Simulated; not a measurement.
# Ru4Se8Fe, r2SCAN: a self-consistent calculation at fixed positions

Program: an electronic-structure code (development build), plane waves with its own PAW datasets. The cell is a crystal's, with a point defect. It was generated, and needn't be a real material.

## Input

Lengths are in Å, energies in eV and positions fractional. Keys for the starting density, mixing and convergence are left out.

```yaml
crystal:
  lattice:
    - [6.164612, 0.170688, 0.159399]
    - [0.170688, 6.155261, 0.045694]
    - [0.159399, 0.045694, 6.28433]
  atoms:
    - { symbol: Ru, position: [0.002097, 0.99906, 0.993913] }
    - { symbol: Ru, position: [0.500253, 0.001354, 0.49946] }
    - { symbol: Ru, position: [0.502735, 0.500675, 0.997685] }
    - { symbol: Ru, position: [0.0041, 0.50486, 0.503411] }
    - { symbol: Se, position: [0.397464, 0.38926, 0.390634] }
    - { symbol: Se, position: [0.111085, 0.610617, 0.883584] }
    - { symbol: Se, position: [0.876808, 0.11314, 0.611564] }
    - { symbol: Se, position: [0.615131, 0.883032, 0.11445] }
    - { symbol: Se, position: [0.61359, 0.610643, 0.613713] }
    - { symbol: Se, position: [0.891513, 0.387748, 0.117173] }
    - { symbol: Se, position: [0.11487, 0.896125, 0.395922] }
    - { symbol: Se, position: [0.395842, 0.107674, 0.890796] }
    - { symbol: Fe, position: [0.698291, 0.888231, 0.792098] }
kpoints:
  mp_grid: { grid: [3, 3, 3], shift: [0.0, 0.0, 0.0] }
magnetization:
  spin_polarized: false
scf:
  occupations: { method: gaussian, width: 0.0311 }
  lower_state_search: "off"
hamiltonian:
  pseudopotentials: { kind: paw }
  xc: r2scan
basis:
  ecutwfc: 500
```

## Result

- Free energy: -71873.5389 eV per cell, -5528.7338 eV per atom (its zero depends on the PAW datasets)
- Energy extrapolated to zero smearing: -71873.5372 eV per cell
- Valence electrons: 208
- k-points at the start of the run: 14
- Spin: not polarised

Electrons near each atom are the smooth valence density's integral over a sphere (radii in Å: Ru 1.40, Se 1.40, Fe 1.40). The spheres may overlap, only waves up to 11 Å⁻¹ are summed, and the values aren't ionic charges.

| Atom | Electrons |
|---|---|
| Ru 1 | 15.18 |
| Ru 2 | 15.27 |
| Ru 3 | 15.07 |
| Ru 4 | 15.06 |
| Se 5 | 15.13 |
| Se 6 | 15.11 |
| Se 7 | 15.45 |
| Se 8 | 15.51 |
| Se 9 | 15.43 |
| Se 10 | 15.09 |
| Se 11 | 15.10 |
| Se 12 | 15.27 |
| Fe 13 | 17.21 |

Long-wave Fourier components of the smooth valence density, as its integral over the cell times exp(-iG·r), in electrons:

| h k l | d, Å | Re | Im |
|---|---|---|---|
| 0 0 1 | 6.278 | 2.75 | 15.6 |
| 1 0 0 | 6.152 | -5.99 | 15.5 |
| 0 1 0 | 6.148 | 11.3 | 9.78 |
| 1 0 1 | 4.509 | -13.2 | -0.19 |
| 1 1 0 | 4.473 | -11.3 | 7.47 |
| 0 1 1 | 4.420 | -6.67 | 12.6 |
| 0 1 -1 | 4.365 | 11.8 | -7.19 |
| 1 0 -1 | 4.287 | 11.2 | 6.99 |
| 1 -1 0 | 4.234 | 4.07 | 11.8 |
| 1 1 1 | 3.724 | -9.92 | -9.08 |
| 1 1 -1 | 3.566 | 6.18 | 10.5 |
| 1 -1 1 | 3.554 | -7.30 | 7.32 |
| 1 -1 -1 | 3.468 | 14.2 | 0.44 |
| 0 0 2 | 3.139 | 44.4 | 6.19 |

This state isn't known to be the ground state.
